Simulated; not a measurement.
# Cu4O4K4, r2SCAN: a self-consistent calculation at fixed positions

Program: an electronic-structure code (development build), plane waves with its own PAW datasets. The cell matches entry 1536952 of the Crystallography Open Database, at 1.039 times its volume per atom.

## Input

Lengths are in Å, energies in eV and positions fractional. Keys for the starting density, mixing and convergence are left out.

```yaml
crystal:
  lattice:
    - [0.0, 0.0, 5.509438]
    - [4.734674, -4.734674, 2.754719]
    - [4.734674, 4.734674, -2.754719]
  atoms:
    - { symbol: Cu, position: [0.1398, 0.0, 0.2796] }
    - { symbol: Cu, position: [0.1398, 0.7204, 0.0] }
    - { symbol: Cu, position: [0.8602, 0.0, 0.7204] }
    - { symbol: Cu, position: [0.8602, 0.2796, 0.0] }
    - { symbol: O, position: [0.0, 0.2788, 0.2788] }
    - { symbol: O, position: [0.2788, 0.7212, 0.2788] }
    - { symbol: O, position: [0.0, 0.7212, 0.7212] }
    - { symbol: O, position: [0.7212, 0.2788, 0.7212] }
    - { symbol: K, position: [0.5, 0.6866, 0.6866] }
    - { symbol: K, position: [0.1866, 0.3134, 0.6866] }
    - { symbol: K, position: [0.5, 0.3134, 0.3134] }
    - { symbol: K, position: [0.8134, 0.6866, 0.3134] }
kpoints:
  mp_grid: { grid: [4, 3, 3], shift: [0.0, 0.0, 0.0] }
magnetization:
  spin_polarized: false
scf:
  occupations: { method: fermi_dirac, width: 0.0117 }
  lower_state_search: "off"
hamiltonian:
  pseudopotentials: { kind: paw }
  xc: r2scan
basis:
  ecutwfc: 500
```

## Result

- Free energy: -34971.7074 eV per cell, -2914.3090 eV per atom (its zero depends on the PAW datasets)
- Energy extrapolated to zero smearing: -34971.7074 eV per cell
- Valence electrons: 136
- k-points at the start of the run: 14
- Spin: not polarised

Electrons near each atom are the smooth valence density's integral over a sphere (radii in Å: Cu 1.40, O 0.95, K 1.40). The spheres may overlap, only waves up to 11 Å⁻¹ are summed, and the values aren't ionic charges.

| Atom | Electrons |
|---|---|
| Cu 1 | 18.97 |
| Cu 2 | 18.97 |
| Cu 3 | 18.97 |
| Cu 4 | 18.97 |
| O 5 | 5.67 |
| O 6 | 5.67 |
| O 7 | 5.67 |
| O 8 | 5.67 |
| K 9 | 7.84 |
| K 10 | 7.84 |
| K 11 | 7.84 |
| K 12 | 7.84 |

Long-wave Fourier components of the smooth valence density, as the integral over the cell of the density times exp(-iG·r), in electrons:

| h k l | d, Å | Re | Im |
|---|---|---|---|
| 0 0 1 | 6.696 | 12.9 | 0.00 |
| 0 1 0 | 6.696 | 12.9 | 0.00 |
| 1 0 0 | 4.762 | 43.9 | 0.00 |
| 1 0 -1 | 4.762 | 43.9 | 0.00 |
| 1 1 0 | 4.762 | 43.9 | 0.00 |
| 1 1 -1 | 4.762 | 43.9 | 0.00 |
| 0 1 1 | 4.735 | -7.70 | 0.00 |
| 0 1 -1 | 4.735 | -7.70 | 0.00 |
| 1 0 1 | 3.358 | -5.91 | 0.00 |
| 1 0 -2 | 3.358 | -5.91 | 0.00 |
| 1 1 1 | 3.358 | -5.91 | 0.00 |
| 1 1 -2 | 3.358 | -5.91 | 0.00 |
| 1 2 0 | 3.358 | -5.91 | 0.00 |
| 1 2 -1 | 3.358 | -5.91 | 0.00 |

This state isn't known to be the ground state.
